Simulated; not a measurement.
# CeSb, PBE: a self-consistent calculation at fixed positions

Program: an electronic-structure code (development build), plane waves with its own PAW datasets. The cell is strained, with displaced atoms. It was generated, and needn't be a real material.

## Input

Lengths are in Å, energies in eV and positions fractional. Keys for the starting density, mixing and convergence are left out.

```yaml
crystal:
  lattice:
    - [-0.117007, 3.276113, 3.261931]
    - [3.23559, 0.017183, 3.127741]
    - [3.280767, 3.187099, -0.027993]
  atoms:
    - { symbol: Ce, position: [0.083735, 0.081341, 0.916642] }
    - { symbol: Sb, position: [0.526952, 0.503112, 0.513792] }
kpoints:
  mp_grid: { grid: [5, 5, 5], shift: [0.0, 0.0, 0.5] }
magnetization:
  spin_polarized: false
scf:
  occupations: { method: fermi_dirac }
  lower_state_search: "off"
hamiltonian:
  pseudopotentials: { kind: paw }
  xc: pbe
basis:
  ecutwfc: 420
```

## Result

- Free energy: -13061.6762 eV per cell, -6530.8381 eV per atom (its zero depends on the PAW datasets)
- Energy extrapolated to zero smearing: -13061.5324 eV per cell
- Valence electrons: 27
- k-points at the start of the run: 63
- Spin: not polarised

Electrons near each atom are the smooth valence density's integral over a sphere (radii in Å: Ce 1.40, Sb 1.40). The spheres may overlap, only waves up to 11 Å⁻¹ are summed, and the values aren't ionic charges.

| Atom | Electrons |
|---|---|
| Ce 1 | 9.32 |
| Sb 2 | 13.29 |

Long-wave Fourier components of the smooth valence density, as its integral over the cell times exp(-iG·r), in electrons:

| h k l | d, Å | Re | Im |
|---|---|---|---|
| 1 0 0 | 3.882 | -5.03 | -1.46 |
| 0 0 1 | 3.742 | -5.12 | 4.06 |
| 1 1 1 | 3.703 | -4.71 | -0.19 |
| 0 1 0 | 3.673 | -5.10 | -2.80 |
| 0 1 1 | 3.313 | 14.9 | -0.96 |
| 1 0 1 | 3.221 | 14.2 | -2.41 |
| 1 1 0 | 3.205 | 11.7 | -6.03 |
| 1 0 -1 | 2.362 | 8.36 | -2.97 |
| 1 -1 0 | 2.334 | 9.58 | -1.08 |
| 2 1 1 | 2.309 | 7.46 | -5.16 |
| 1 1 2 | 2.286 | 8.91 | -2.39 |
| 1 2 1 | 2.249 | 7.61 | -3.98 |
| 0 1 -1 | 2.236 | 7.79 | -1.59 |
| 1 -1 -1 | 2.033 | -4.42 | -0.54 |

This state isn't known to be the ground state.
